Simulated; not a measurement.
# Mo2InO8Ir, r2SCAN +U: a self-consistent calculation at fixed positions

Program: an electronic-structure code (development build), plane waves with its own PAW datasets. The cell is a known structure type with other elements put in, at an estimated volume. It was generated, and needn't be a real material.

## Input

Lengths are in Å, energies in eV and positions fractional. Keys for the starting density, mixing and convergence are left out.

```yaml
crystal:
  lattice:
    - [5.430273, 0.0, 0.0]
    - [-2.715136, 4.702754, 0.0]
    - [0.0, 0.0, 7.116206]
  atoms:
    - { symbol: Mo, position: [0.3333, 0.6667, 0.24013] }
    - { symbol: Mo, position: [0.6667, 0.3333, 0.75987] }
    - { symbol: In, position: [0.0, 0.0, 0.0] }
    - { symbol: O, position: [0.3333, 0.6667, 0.4935] }
    - { symbol: O, position: [0.6667, 0.3333, 0.5065] }
    - { symbol: Ir, position: [0.0, 0.0, 0.5] }
    - { symbol: O, position: [0.151, 0.302, 0.1738] }
    - { symbol: O, position: [0.698, 0.849, 0.1738] }
    - { symbol: O, position: [0.151, 0.849, 0.1738] }
    - { symbol: O, position: [0.302, 0.151, 0.8262] }
    - { symbol: O, position: [0.849, 0.698, 0.8262] }
    - { symbol: O, position: [0.849, 0.151, 0.8262] }
kpoints:
  mp_grid: { grid: [4, 4, 3], shift: [0.0, 0.0, 0.5] }
magnetization:
  spin_polarized: false
scf:
  occupations: { method: fermi_dirac }
  lower_state_search: "off"
hamiltonian:
  pseudopotentials: { kind: paw }
  xc: r2scan
  hubbard:
    projectors: all-electron-ortho-atomic
    sites: [{ species: Mo, l: d, u_eff: 2.31 }]
basis:
  ecutwfc: 500
```

## Result

- Free energy: -32028.4134 eV per cell, -2669.0344 eV per atom (its zero depends on the PAW datasets)
- Energy extrapolated to zero smearing: -32028.2104 eV per cell
- Valence electrons: 106
- k-points at the start of the run: 17
- Spin: not polarised

Electrons near each atom are the smooth valence density's integral over a sphere (radii in Å: Mo 1.40, In 1.40, O 0.95, Ir 1.40). The spheres may overlap, only waves up to 11 Å⁻¹ are summed, and the values aren't ionic charges.

| Atom | Electrons |
|---|---|
| Mo 1 | 14.17 |
| Mo 2 | 14.17 |
| In 3 | 13.37 |
| O 4 | 5.62 |
| O 5 | 5.62 |
| Ir 6 | 15.29 |
| O 7 | 5.90 |
| O 8 | 5.90 |
| O 9 | 5.90 |
| O 10 | 5.90 |
| O 11 | 5.90 |
| O 12 | 5.90 |

Eigenvalues of the Hubbard occupation matrices (for one spin):

- Mo 1 4d: 0.39 0.39 0.40 0.40 0.40
- Mo 2 4d: 0.39 0.39 0.40 0.40 0.40

Long-wave Fourier components of the smooth valence density, as its integral over the cell times exp(-iG·r), in electrons:

| h k l | d, Å | Re | Im |
|---|---|---|---|
| 0 0 1 | 7.116 | 1.89 | 0.00 |
| 0 1 0 | 4.703 | 16.7 | 0.00 |
| 1 0 0 | 4.703 | 16.7 | 0.00 |
| 1 -1 0 | 4.703 | 16.7 | 0.00 |
| 0 1 1 | 3.923 | 28.0 | 0.00 |
| 0 1 -1 | 3.923 | -17.2 | 0.00 |
| 1 0 1 | 3.923 | -17.2 | 0.00 |
| 1 0 -1 | 3.923 | 28.0 | 0.00 |
| 1 -1 1 | 3.923 | 28.0 | 0.00 |
| 1 -1 -1 | 3.923 | -17.2 | 0.00 |
| 0 0 2 | 3.558 | -4.34 | 0.00 |
| 0 1 2 | 2.837 | 21.0 | 0.00 |
| 0 1 -2 | 2.837 | 9.52 | 0.00 |
| 1 0 2 | 2.837 | 9.52 | 0.00 |

This state isn't known to be the ground state.
